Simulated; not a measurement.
# Bi4O12Cr4, PBE +U: a self-consistent calculation at fixed positions

Program: an electronic-structure code (development build), plane waves with its own PAW datasets. The cell is a known structure type with other elements put in, at an estimated volume. It was generated, and needn't be a real material.

## Input

Lengths are in Å, energies in eV and positions fractional. Keys for the starting density, mixing and convergence are left out.

```yaml
crystal:
  lattice:
    - [2.69776694, 1.55755424, 4.48112158]
    - [-2.69776694, 4.67266375, 0.0]
    - [2.69776694, 7.78777325, -4.48112158]
  atoms:
    - { symbol: Bi, position: [0.0, 0.0, 0.0] }
    - { symbol: Bi, position: [0.5, 0.0, 0.5] }
    - { symbol: Bi, position: [0.0, 0.5, 0.5] }
    - { symbol: Bi, position: [0.5, 0.5, 0.0] }
    - { symbol: O, position: [0.1825, 0.4354, 0.3082] }
    - { symbol: O, position: [0.6825, 0.4354, 0.8082] }
    - { symbol: O, position: [0.41125, 0.4907, 0.53695] }
    - { symbol: O, position: [0.91125, 0.4907, 0.03695] }
    - { symbol: O, position: [0.15485, 0.9482, 0.28055] }
    - { symbol: O, position: [0.65485, 0.9482, 0.78055] }
    - { symbol: O, position: [0.41125, 0.9354, 0.03695] }
    - { symbol: O, position: [0.91125, 0.9354, 0.53695] }
    - { symbol: O, position: [0.15485, 0.9907, 0.78055] }
    - { symbol: O, position: [0.65485, 0.9907, 0.28055] }
    - { symbol: O, position: [0.1825, 0.4482, 0.8082] }
    - { symbol: O, position: [0.6825, 0.4482, 0.3082] }
    - { symbol: Cr, position: [0.4444, 0.2222, 0.7778] }
    - { symbol: Cr, position: [0.9444, 0.2222, 0.2778] }
    - { symbol: Cr, position: [0.4444, 0.7222, 0.2778] }
    - { symbol: Cr, position: [0.9444, 0.7222, 0.7778] }
kpoints:
  mp_grid: { grid: [4, 4, 3], shift: [0.5, 0.0, 0.5] }
magnetization:
  spin_polarized: true
scf:
  occupations: { method: fermi_dirac }
hamiltonian:
  pseudopotentials: { kind: paw }
  xc: pbe
  hubbard:
    projectors: all-electron-ortho-atomic
    sites: [{ species: Cr, l: d, u_eff: 4.11 }]
basis:
  ecutwfc: 420
```

## Result

- Free energy: -69896.2664 eV per cell, -3494.8133 eV per atom (its zero depends on the PAW datasets)
- Energy extrapolated to zero smearing: -69896.2664 eV per cell
- Valence electrons: 188
- k-points at the start of the run: 24 (the crystal's symmetry wasn't imposed)
- Spin: collinear
- Total spin moment of the cell: about 0.0 μB

Electrons near each atom are the smooth valence density's integral over a sphere (radii in Å: Bi 1.40, O 0.95, Cr 1.40). The spheres may overlap, only waves up to 11 Å⁻¹ are summed, and the values aren't ionic charges. The spin moments are the program's own, from other spheres that don't overlap.

| Atom | Electrons | Spin moment, μB |
|---|---|---|
| Bi 1 | 12.69 | 0.00 |
| Bi 2 | 12.69 | 0.00 |
| Bi 3 | 12.69 | 0.00 |
| Bi 4 | 12.69 | 0.00 |
| O 5 | 5.77 | 0.01 |
| O 6 | 5.77 | 0.01 |
| O 7 | 5.77 | 0.01 |
| O 8 | 5.77 | 0.01 |
| O 9 | 5.77 | 0.01 |
| O 10 | 5.77 | 0.01 |
| O 11 | 5.77 | -0.01 |
| O 12 | 5.77 | -0.01 |
| O 13 | 5.77 | -0.01 |
| O 14 | 5.77 | -0.01 |
| O 15 | 5.77 | -0.01 |
| O 16 | 5.77 | -0.01 |
| Cr 17 | 14.66 | 2.28 |
| Cr 18 | 14.66 | 2.28 |
| Cr 19 | 14.66 | -2.28 |
| Cr 20 | 14.66 | -2.28 |

Long-wave Fourier components of the smooth valence density, as its integral over the cell times exp(-iG·r), in electrons:

| h k l | d, Å | Re | Im |
|---|---|---|---|
| 1 -1 -1 | 3.837 | -16.9 | -26.5 |
| 0 0 2 | 3.837 | -16.9 | 26.5 |
| 1 1 1 | 3.837 | -16.9 | -26.5 |
| 1 1 -1 | 2.728 | 45.0 | 9.40 |
| 2 0 0 | 2.728 | 45.0 | 9.41 |
| 1 -1 -3 | 2.728 | 45.0 | 9.40 |
| 1 -1 1 | 2.698 | 45.3 | 0.00 |
| 0 2 2 | 2.698 | 45.3 | 0.00 |
| 1 1 3 | 2.698 | 45.3 | 0.00 |
| 0 1 -2 | 2.311 | -7.13 | 6.99 |
| 2 -1 0 | 2.311 | 7.13 | -6.99 |
| 1 -2 -3 | 2.311 | -7.13 | 6.99 |
| 0 1 4 | 2.311 | 7.13 | 6.99 |
| 1 2 1 | 2.311 | 7.13 | -6.99 |

This state isn't known to be the ground state.
